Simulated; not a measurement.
# CuZr2Sb3, a composed functional: a self-consistent calculation at fixed positions

Program: an electronic-structure code (development build), plane waves with its own PAW datasets. The cell is strained, with displaced atoms. It was generated, and needn't be a real material.

## Input

Lengths are in Å, energies in eV and positions fractional. Keys for the starting density, mixing and convergence are left out.

```yaml
crystal:
  lattice:
    - [3.921528, 0.013571, -0.05039]
    - [0.013571, 4.012678, -0.041788]
    - [-0.111218, -0.092233, 8.541483]
  atoms:
    - { symbol: Cu, position: [0.999296, 0.05109, 0.987519] }
    - { symbol: Zr, position: [0.969172, 0.487707, 0.731139] }
    - { symbol: Zr, position: [0.476369, 0.015549, 0.273924] }
    - { symbol: Sb, position: [0.49337, 0.50345, 0.997887] }
    - { symbol: Sb, position: [0.995824, 0.532729, 0.408566] }
    - { symbol: Sb, position: [0.464165, 0.94446, 0.642076] }
kpoints:
  mp_grid: { grid: [5, 5, 2], shift: [0.5, 0.0, 0.0] }
magnetization:
  spin_polarized: false
scf:
  occupations: { method: gaussian, width: 0.0252 }
  lower_state_search: "off"
hamiltonian:
  pseudopotentials: { kind: paw }
  xc: { exchange: r2scan, correlation: pbesol }
basis:
  ecutwfc: 500
```

## Result

- Free energy: -34567.6760 eV per cell, -5761.2793 eV per atom (its zero depends on the PAW datasets)
- Energy extrapolated to zero smearing: -34567.6753 eV per cell
- Valence electrons: 88
- k-points at the start of the run: 26
- Spin: not polarised

Electrons near each atom are the smooth valence density's integral over a sphere (radii in Å: Cu 1.40, Zr 1.40, Sb 1.40). The spheres may overlap, only waves up to 11 Å⁻¹ are summed, and the values aren't ionic charges.

| Atom | Electrons |
|---|---|
| Cu 1 | 18.47 |
| Zr 2 | 10.11 |
| Zr 3 | 9.85 |
| Sb 4 | 13.25 |
| Sb 5 | 13.31 |
| Sb 6 | 13.32 |

Long-wave Fourier components of the smooth valence density, as its integral over the cell times exp(-iG·r), in electrons:

| h k l | d, Å | Re | Im |
|---|---|---|---|
| 0 0 1 | 8.538 | 8.85 | 4.94 |
| 0 0 2 | 4.269 | 14.1 | 2.65 |
| 0 1 0 | 4.012 | 3.90 | -0.27 |
| 1 0 0 | 3.921 | 5.61 | -2.16 |
| 0 1 -1 | 3.661 | 8.16 | -8.50 |
| 0 1 1 | 3.602 | 5.46 | -8.50 |
| 1 0 -1 | 3.598 | 3.78 | -0.79 |
| 1 0 1 | 3.529 | 2.90 | 2.37 |
| 0 1 -2 | 2.955 | -2.39 | 7.60 |
| 1 0 -2 | 2.925 | 12.5 | -15.4 |
| 0 1 2 | 2.893 | 1.87 | -14.0 |
| 1 0 2 | 2.851 | 9.19 | 15.0 |
| 0 0 3 | 2.846 | 35.7 | -1.19 |
| 1 1 0 | 2.813 | -4.13 | -9.05 |

This state isn't known to be the ground state.
